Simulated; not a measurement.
# O2FeH4S2, a composed functional: a self-consistent calculation at fixed positions

Program: an electronic-structure code (development build), plane waves with its own PAW datasets. The cell is a known structure type with other elements put in, then strained and with its atoms displaced. It was generated, and needn't be a real material.

## Input

Lengths are in Å, energies in eV and positions fractional. Keys for the starting density, mixing and convergence are left out.

```yaml
crystal:
  lattice:
    - [3.596828, 4.161992, -0.051903]
    - [3.623144, -4.184706, 0.050305]
    - [0.512119, 0.041747, -3.537228]
  atoms:
    - { symbol: O, position: [0.243829, 0.732056, 0.014725] }
    - { symbol: O, position: [0.768062, 0.242747, 0.004413] }
    - { symbol: Fe, position: [0.997494, 0.993519, 0.996597] }
    - { symbol: H, position: [0.395861, 0.774933, 0.857517] }
    - { symbol: H, position: [0.236759, 0.628922, 0.133714] }
    - { symbol: H, position: [0.601633, 0.242591, 0.146748] }
    - { symbol: H, position: [0.76541, 0.366809, 0.86354] }
    - { symbol: S, position: [0.22894, 0.244289, 0.453407] }
    - { symbol: S, position: [0.749741, 0.781754, 0.573553] }
kpoints:
  mp_grid: { grid: [2, 2, 4], shift: [0, 0, 0] }
magnetization:
  spin_polarized: false
scf:
  occupations: { method: fermi_dirac }
hamiltonian:
  pseudopotentials: { kind: paw }
  xc: { exchange: pbe, correlation: pbe, exx: { coeff: 0.194 } }
basis:
  ecutwfc: 420
```

## Result

The hybrid ran on the mesh above. Its free energy and density were then corrected to a 4×4×5 mesh, by adding the change that a PBE run showed between the two meshes.

- Free energy: -7475.6005 eV per cell, -830.6223 eV per atom (its zero depends on the PAW datasets)
- Valence electrons: 44
- k-points at the start of the run: 12
- Spin: not polarised

Electrons near each atom are the smooth valence density's integral over a sphere (radii in Å: O 0.95, Fe 1.40, H 0.66, S 1.32). The spheres may overlap, only waves up to 11 Å⁻¹ are summed, and the values aren't ionic charges.

| Atom | Electrons |
|---|---|
| O 1 | 6.33 |
| O 2 | 6.16 |
| Fe 3 | 15.51 |
| H 4 | 1.12 |
| H 5 | 2.17 |
| H 6 | 0.98 |
| H 7 | 1.53 |
| S 8 | 5.12 |
| S 9 | 5.15 |

Long-wave Fourier components of the smooth valence density, as its integral over the cell times exp(-iG·r), in electrons:

| h k l | d, Å | Re | Im |
|---|---|---|---|
| 0 1 0 | 5.454 | 14.0 | 0.46 |
| 1 0 0 | 5.401 | 14.5 | 0.19 |
| 1 -1 0 | 4.172 | 8.43 | 2.02 |
| 1 1 0 | 3.572 | 16.9 | 1.20 |
| 0 0 1 | 3.536 | 17.4 | 0.18 |
| 1 0 1 | 3.143 | 8.84 | 0.41 |
| 0 1 1 | 3.103 | 8.21 | 1.29 |
| 0 1 -1 | 2.848 | 11.4 | 0.14 |
| 1 0 -1 | 2.803 | 13.1 | 0.11 |
| 1 -1 1 | 2.731 | -2.76 | 1.23 |
| 0 2 0 | 2.727 | -2.85 | 0.28 |
| 1 1 1 | 2.716 | 24.3 | 0.29 |
| 2 0 0 | 2.701 | -2.50 | 0.44 |
| 1 -1 -1 | 2.666 | -2.23 | -0.86 |

This state isn't known to be the ground state.
